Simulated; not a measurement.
# Fe2O2, r2SCAN: a self-consistent calculation at fixed positions

Program: an electronic-structure code (development build), plane waves with its own PAW datasets. The cell is a known structure type with other elements put in, at an estimated volume. It was generated, and needn't be a real material.

## Input

Lengths are in Å, energies in eV and positions fractional. Keys for the starting density, mixing and convergence are left out.

```yaml
crystal:
  lattice:
    - [4.41430644, 2.20715322, 2.20715322]
    - [2.20715322, 4.41430644, 2.20715322]
    - [2.20715322, 2.20715322, 4.41430644]
  atoms:
    - { symbol: Fe, position: [0.0, 0.0, 0.0], spin: 4.0 }
    - { symbol: Fe, position: [0.5, 0.5, 0.5], spin: 4.0 }
    - { symbol: O, position: [0.25, 0.25, 0.25] }
    - { symbol: O, position: [0.75, 0.75, 0.75] }
kpoints:
  mp_grid: { grid: [7, 7, 7], shift: [0.0, 0.0, 0.0] }
magnetization:
  spin_polarized: true
scf:
  occupations: { method: fermi_dirac }
hamiltonian:
  pseudopotentials: { kind: paw }
  xc: r2scan
basis:
  ecutwfc: 500
```

## Result

- Free energy: -10108.4551 eV per cell, -2527.1138 eV per atom (its zero depends on the PAW datasets)
- Energy extrapolated to zero smearing: -10108.4208 eV per cell
- Valence electrons: 44
- k-points at the start of the run: 44
- Spin: collinear
- Total spin moment of the cell: about 8.0 μB

Electrons near each atom are the smooth valence density's integral over a sphere (radii in Å: Fe 1.40, O 0.95). The spheres may overlap, only waves up to 11 Å⁻¹ are summed, and the values aren't ionic charges. The spin moments are the program's own, from other spheres that don't overlap.

| Atom | Electrons | Spin moment, μB |
|---|---|---|
| Fe 1 | 15.26 | 3.55 |
| Fe 2 | 15.26 | 3.55 |
| O 3 | 5.69 | 0.27 |
| O 4 | 5.69 | 0.27 |

Long-wave Fourier components of the smooth valence density, as its integral over the cell times exp(-iG·r), in electrons:

| h k l | d, Å | Re | Im |
|---|---|---|---|
| 2 2 2 | 2.549 | 12.5 | 0.00 |
| 0 1 1 | 2.549 | 12.6 | 0.00 |
| 1 1 0 | 2.549 | 12.6 | 0.00 |
| 1 0 1 | 2.549 | 12.6 | 0.00 |
| 1 2 1 | 2.207 | 25.3 | 0.00 |
| 1 1 2 | 2.207 | 25.3 | 0.00 |
| 2 1 1 | 2.207 | 25.3 | 0.00 |
| 2 3 3 | 1.561 | 16.5 | 0.00 |
| 3 2 3 | 1.561 | 16.5 | 0.00 |
| 0 1 -1 | 1.561 | 16.8 | 0.00 |
| 1 0 -1 | 1.561 | 16.8 | 0.00 |
| 1 -1 0 | 1.561 | 16.8 | 0.00 |
| 3 3 2 | 1.561 | 16.5 | 0.00 |
| 2 3 1 | 1.331 | 7.31 | 0.00 |

This state isn't known to be the ground state.
